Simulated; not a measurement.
# V4O8Li4, BLYP: a self-consistent calculation at fixed positions

Program: an electronic-structure code (development build), plane waves with its own PAW datasets. The cell is a slab in vacuum. It was generated, and needn't be a real material.

## Input

Lengths are in Å, energies in eV and positions fractional. Keys for the starting density, mixing and convergence are left out.

```yaml
crystal:
  lattice:
    - [2.856043, 0.0, 0.0]
    - [-1.444713, -2.452752, 0.0]
    - [0.0, 0.0, 28.676086]
  atoms:
    - { symbol: V, position: [0.639624, 0.388648, 0.065061] }
    - { symbol: V, position: [0.959036, 0.036939, 0.233587] }
    - { symbol: V, position: [0.214919, 0.85411, 0.397852] }
    - { symbol: V, position: [0.62892, 0.563042, 0.570533] }
    - { symbol: O, position: [0.970641, 0.066258, 0.103503] }
    - { symbol: O, position: [0.283302, 0.777889, 0.273959] }
    - { symbol: O, position: [0.640079, 0.491522, 0.447481] }
    - { symbol: O, position: [0.866296, 0.25765, 0.619957] }
    - { symbol: O, position: [0.230704, 0.691444, 0.031288] }
    - { symbol: O, position: [0.629925, 0.453588, 0.192889] }
    - { symbol: O, position: [0.907657, 0.154901, 0.367081] }
    - { symbol: O, position: [0.221943, 0.821013, 0.540127] }
    - { symbol: Li, position: [0.332907, 0.803004, 0.141178] }
    - { symbol: Li, position: [0.605973, 0.463025, 0.312372] }
    - { symbol: Li, position: [0.028284, 0.209256, 0.4888] }
    - { symbol: Li, position: [0.213104, 0.90644, 0.663068] }
kpoints:
  mp_grid: { grid: [7, 7, 1], shift: [0.0, 0.0, 0.0] }
magnetization:
  spin_polarized: false
scf:
  occupations: { method: fermi_dirac }
  lower_state_search: "off"
hamiltonian:
  pseudopotentials: { kind: paw }
  xc: blyp
basis:
  ecutwfc: 420
```

## Result

- Free energy: -17063.4808 eV per cell, -1066.4676 eV per atom (its zero depends on the PAW datasets)
- Energy extrapolated to zero smearing: -17063.3420 eV per cell
- Valence electrons: 112
- k-points at the start of the run: 25
- Spin: not polarised

Electrons near each atom are the smooth valence density's integral over a sphere (radii in Å: V 1.40, O 0.95, Li 1.40). The spheres may overlap, only waves up to 11 Å⁻¹ are summed, and the values aren't ionic charges.

| Atom | Electrons |
|---|---|
| V 1 | 13.69 |
| V 2 | 13.29 |
| V 3 | 13.50 |
| V 4 | 13.65 |
| O 5 | 5.85 |
| O 6 | 5.83 |
| O 7 | 5.70 |
| O 8 | 5.70 |
| O 9 | 5.78 |
| O 10 | 5.77 |
| O 11 | 5.91 |
| O 12 | 5.94 |
| Li 13 | 3.76 |
| Li 14 | 3.61 |
| Li 15 | 3.56 |
| Li 16 | 3.03 |

Long-wave Fourier components of the smooth valence density, as its integral over the cell times exp(-iG·r), in electrons:

| h k l | d, Å | Re | Im |
|---|---|---|---|
| 0 0 1 | 28.676 | -20.6 | -40.0 |
| 0 0 2 | 14.338 | 13.4 | -21.8 |
| 0 0 3 | 9.559 | 2.91 | -0.49 |
| 0 0 4 | 7.169 | -5.82 | -16.5 |
| 0 0 5 | 5.735 | 17.4 | -15.4 |
| 0 0 6 | 4.779 | -30.2 | -21.2 |
| 0 0 7 | 4.097 | -5.56 | 10.9 |
| 0 0 8 | 3.584 | -4.85 | -1.88 |
| 0 0 9 | 3.186 | -1.18 | -2.16 |
| 0 0 10 | 2.868 | -5.64 | 6.48 |
| 0 0 11 | 2.607 | 0.82 | -8.86 |
| 1 -1 0 | 2.475 | 1.23 | -12.5 |
| 1 -1 1 | 2.466 | -2.30 | -0.59 |
| 1 -1 -1 | 2.466 | 1.56 | 6.62 |

This state isn't known to be the ground state.
